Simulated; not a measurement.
# Al2Si2Na2, PBE: a self-consistent calculation at fixed positions

Program: an electronic-structure code (development build), plane waves with its own PAW datasets. The cell is disordered. It was generated, and needn't be a real material.

## Input

Lengths are in Å, energies in eV and positions fractional. Keys for the starting density, mixing and convergence are left out.

```yaml
crystal:
  lattice:
    - [3.810434, -0.462117, 0.611902]
    - [-0.649733, 6.377564, 0.642576]
    - [-0.019408, 0.691789, 5.466827]
  atoms:
    - { symbol: Al, position: [0.776188, 0.181096, 0.137248] }
    - { symbol: Al, position: [0.939428, 0.040019, 0.578134] }
    - { symbol: Si, position: [0.257058, 0.022368, 0.956013] }
    - { symbol: Si, position: [0.703731, 0.358624, 0.685851] }
    - { symbol: Na, position: [0.353737, 0.46869, 0.269742] }
    - { symbol: Na, position: [0.293979, 0.688226, 0.714665] }
kpoints:
  mp_grid: { grid: [5, 3, 4], shift: [0.0, 0.5, 0.0] }
magnetization:
  spin_polarized: false
scf:
  occupations: { method: cold, width: 0.1824 }
  lower_state_search: "off"
hamiltonian:
  pseudopotentials: { kind: paw }
  xc: pbe
basis:
  ecutwfc: 420
```

## Result

- Free energy: -5317.1964 eV per cell, -886.1994 eV per atom (its zero depends on the PAW datasets)
- Energy extrapolated to zero smearing: -5317.1928 eV per cell
- Valence electrons: 32
- k-points at the start of the run: 31
- Spin: not polarised

Electrons near each atom are the smooth valence density's integral over a sphere (radii in Å: Al 1.40, Si 1.40, Na 1.40). The spheres may overlap, only waves up to 11 Å⁻¹ are summed, and the values aren't ionic charges.

| Atom | Electrons |
|---|---|
| Al 1 | 2.15 |
| Al 2 | 2.02 |
| Si 3 | 3.30 |
| Si 4 | 3.23 |
| Na 5 | 8.37 |
| Na 6 | 8.41 |

Long-wave Fourier components of the smooth valence density, as the integral over the cell of the density times exp(-iG·r), in electrons:

| h k l | d, Å | Re | Im |
|---|---|---|---|
| 0 1 0 | 6.096 | -7.11 | 0.79 |
| 0 0 1 | 5.272 | -1.60 | 2.62 |
| 0 1 1 | 4.624 | -3.88 | 2.51 |
| 1 0 0 | 3.737 | -5.75 | -11.2 |
| 1 -1 0 | 3.594 | -1.07 | 7.09 |
| 0 1 -1 | 3.558 | 10.0 | -5.13 |
| 1 0 1 | 3.368 | 1.15 | 2.65 |
| 0 2 0 | 3.048 | 2.33 | -1.91 |
| 1 -1 1 | 3.014 | 1.81 | -12.3 |
| 0 2 1 | 2.996 | 6.81 | -10.2 |
| 1 -1 -1 | 2.927 | -1.18 | 7.83 |
| 1 1 0 | 2.892 | 10.8 | 5.35 |
| 1 1 1 | 2.887 | 3.38 | 2.52 |
| 1 0 -1 | 2.806 | 0.00 | -1.12 |

This state isn't known to be the ground state.
